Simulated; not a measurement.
# O8Mo2Re2, r2SCAN: a self-consistent calculation at fixed positions

Program: an electronic-structure code (development build), plane waves with its own PAW datasets. The cell is a known structure type with other elements put in, at an estimated volume. It was generated, and needn't be a real material.

## Input

Lengths are in Å, energies in eV and positions fractional. Keys for the starting density, mixing and convergence are left out.

```yaml
crystal:
  lattice:
    - [4.815005, 0.0, 0.0]
    - [-0.220612, 4.947726, 0.0]
    - [-0.934111, 0.065923, 5.886747]
  atoms:
    - { symbol: O, position: [0.7872, 0.5738, 0.3783] }
    - { symbol: O, position: [0.2128, 0.4262, 0.6217] }
    - { symbol: Mo, position: [0.03598, 0.25649, 0.32487] }
    - { symbol: Mo, position: [0.96402, 0.74351, 0.67513] }
    - { symbol: O, position: [0.2202, 0.953, 0.4055] }
    - { symbol: O, position: [0.7798, 0.047, 0.5945] }
    - { symbol: Re, position: [0.48962, 0.24404, 0.84441] }
    - { symbol: Re, position: [0.51038, 0.75596, 0.15559] }
    - { symbol: O, position: [0.2496, 0.4282, 0.1465] }
    - { symbol: O, position: [0.7504, 0.5718, 0.8535] }
    - { symbol: O, position: [0.7348, 0.1009, 0.1212] }
    - { symbol: O, position: [0.2652, 0.8991, 0.8788] }
kpoints:
  mp_grid: { grid: [4, 4, 3], shift: [0.5, 0.5, 0.0] }
magnetization:
  spin_polarized: false
scf:
  occupations: { method: fermi_dirac }
  lower_state_search: "off"
hamiltonian:
  pseudopotentials: { kind: paw }
  xc: r2scan
basis:
  ecutwfc: 500
```

## Result

- Free energy: -36240.4822 eV per cell, -3020.0402 eV per atom (its zero depends on the PAW datasets)
- Energy extrapolated to zero smearing: -36240.3389 eV per cell
- Valence electrons: 106
- k-points at the start of the run: 24
- Spin: not polarised

Electrons near each atom are the smooth valence density's integral over a sphere (radii in Å: O 0.95, Mo 1.40, Re 1.40). The spheres may overlap, only waves up to 11 Å⁻¹ are summed, and the values aren't ionic charges.

| Atom | Electrons |
|---|---|
| O 1 | 5.82 |
| O 2 | 5.82 |
| Mo 3 | 13.82 |
| Mo 4 | 13.82 |
| O 5 | 5.74 |
| O 6 | 5.74 |
| Re 7 | 13.84 |
| Re 8 | 13.84 |
| O 9 | 5.84 |
| O 10 | 5.84 |
| O 11 | 5.88 |
| O 12 | 5.88 |

Long-wave Fourier components of the smooth valence density, as its integral over the cell times exp(-iG·r), in electrons:

| h k l | d, Å | Re | Im |
|---|---|---|---|
| 0 0 1 | 5.887 | 0.93 | 0.00 |
| 0 1 0 | 4.947 | -0.35 | 0.00 |
| 1 0 0 | 4.751 | 1.21 | 0.00 |
| 1 0 -1 | 4.016 | -21.3 | 0.00 |
| 0 1 1 | 3.808 | -3.02 | 0.00 |
| 0 1 -1 | 3.767 | 2.33 | 0.00 |
| 1 -1 0 | 3.502 | 2.67 | 0.00 |
| 1 0 1 | 3.444 | -23.8 | 0.00 |
| 1 1 0 | 3.357 | -7.22 | 0.00 |
| 1 -1 -1 | 3.187 | -32.0 | 0.00 |
| 1 1 -1 | 3.054 | 26.9 | 0.00 |
| 0 0 2 | 2.943 | -13.0 | 0.00 |
| 1 -1 1 | 2.859 | 21.9 | 0.00 |
| 1 1 1 | 2.795 | -19.7 | 0.00 |

This state isn't known to be the ground state.
